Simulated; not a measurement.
# Li2Cu2Hg2H8, a composed functional: a self-consistent calculation at fixed positions

Program: an electronic-structure code (development build), plane waves with its own PAW datasets. The cell is a known structure type with other elements put in, at an estimated volume. It was generated, and needn't be a real material.

## Input

Lengths are in Å, energies in eV and positions fractional. Keys for the starting density, mixing and convergence are left out.

```yaml
crystal:
  lattice:
    - [0.0, 6.11124097, 0.0]
    - [5.95659349, 0.0, 0.0]
    - [2.97829624, 3.05562099, -4.60683846]
  atoms:
    - { symbol: Li, position: [0.0, 0.0, 0.5] }
    - { symbol: Li, position: [0.0, 0.5, 0.5] }
    - { symbol: Cu, position: [0.0, 0.0, 0.0] }
    - { symbol: Cu, position: [0.5, 0.0, 0.0] }
    - { symbol: Hg, position: [0.636, 0.386, 0.228] }
    - { symbol: Hg, position: [0.364, 0.614, 0.772] }
    - { symbol: H, position: [0.2912, 0.2748, 0.4504] }
    - { symbol: H, position: [0.7584, 0.2748, 0.4504] }
    - { symbol: H, position: [0.7088, 0.7252, 0.5496] }
    - { symbol: H, position: [0.2416, 0.7252, 0.5496] }
    - { symbol: H, position: [0.2493, 0.2345, 0.0014] }
    - { symbol: H, position: [0.2493, 0.7641, 0.0014] }
    - { symbol: H, position: [0.7507, 0.2359, 0.9986] }
    - { symbol: H, position: [0.7507, 0.7655, 0.9986] }
kpoints:
  mp_grid: { grid: [4, 4, 4], shift: [0.0, 0.0, 0.0] }
magnetization:
  spin_polarized: false
scf:
  occupations: { method: gaussian, width: 0.1461 }
  lower_state_search: "off"
hamiltonian:
  pseudopotentials: { kind: paw }
  xc:
    exchange: { pbe: { weight: 1.0, kappa: 0.854, mu: 0.1992 } }
    correlation: lda
basis:
  ecutwfc: 420
```

## Result

- Free energy: -41592.0459 eV per cell, -2970.8604 eV per atom (its zero depends on the PAW datasets)
- Energy extrapolated to zero smearing: -41592.0417 eV per cell
- Valence electrons: 92
- k-points at the start of the run: 18
- Spin: not polarised

Electrons near each atom are the smooth valence density's integral over a sphere (radii in Å: Li 1.40, Cu 1.40, Hg 1.40, H 0.66). The spheres may overlap, only waves up to 11 Å⁻¹ are summed, and the values aren't ionic charges.

| Atom | Electrons |
|---|---|
| Li 1 | 2.46 |
| Li 2 | 2.46 |
| Cu 3 | 18.09 |
| Cu 4 | 18.09 |
| Hg 5 | 18.73 |
| Hg 6 | 18.73 |
| H 7 | 0.68 |
| H 8 | 0.68 |
| H 9 | 0.68 |
| H 10 | 0.68 |
| H 11 | 0.64 |
| H 12 | 0.64 |
| H 13 | 0.64 |
| H 14 | 0.64 |

Long-wave Fourier components of the smooth valence density, as its integral over the cell times exp(-iG·r), in electrons:

| h k l | d, Å | Re | Im |
|---|---|---|---|
| 1 0 0 | 5.093 | -17.7 | 0.00 |
| 1 0 1 | 5.093 | 17.7 | 0.00 |
| 0 1 0 | 5.002 | 8.81 | 0.00 |
| 0 1 1 | 5.002 | 8.81 | 0.00 |
| 0 0 1 | 4.607 | 33.6 | 0.00 |
| 1 1 2 | 3.130 | -25.7 | 0.00 |
| 1 -1 -1 | 3.130 | 25.7 | 0.00 |
| 1 1 0 | 3.130 | 25.7 | 0.00 |
| 1 -1 1 | 3.130 | -25.7 | 0.00 |
| 2 0 1 | 3.056 | 0.51 | 0.00 |
| 0 2 1 | 2.978 | 50.4 | 0.00 |
| 1 0 2 | 2.744 | 22.4 | 0.00 |
| 1 0 -1 | 2.744 | -22.4 | 0.00 |
| 0 1 -1 | 2.730 | 41.9 | 0.00 |

This state isn't known to be the ground state.
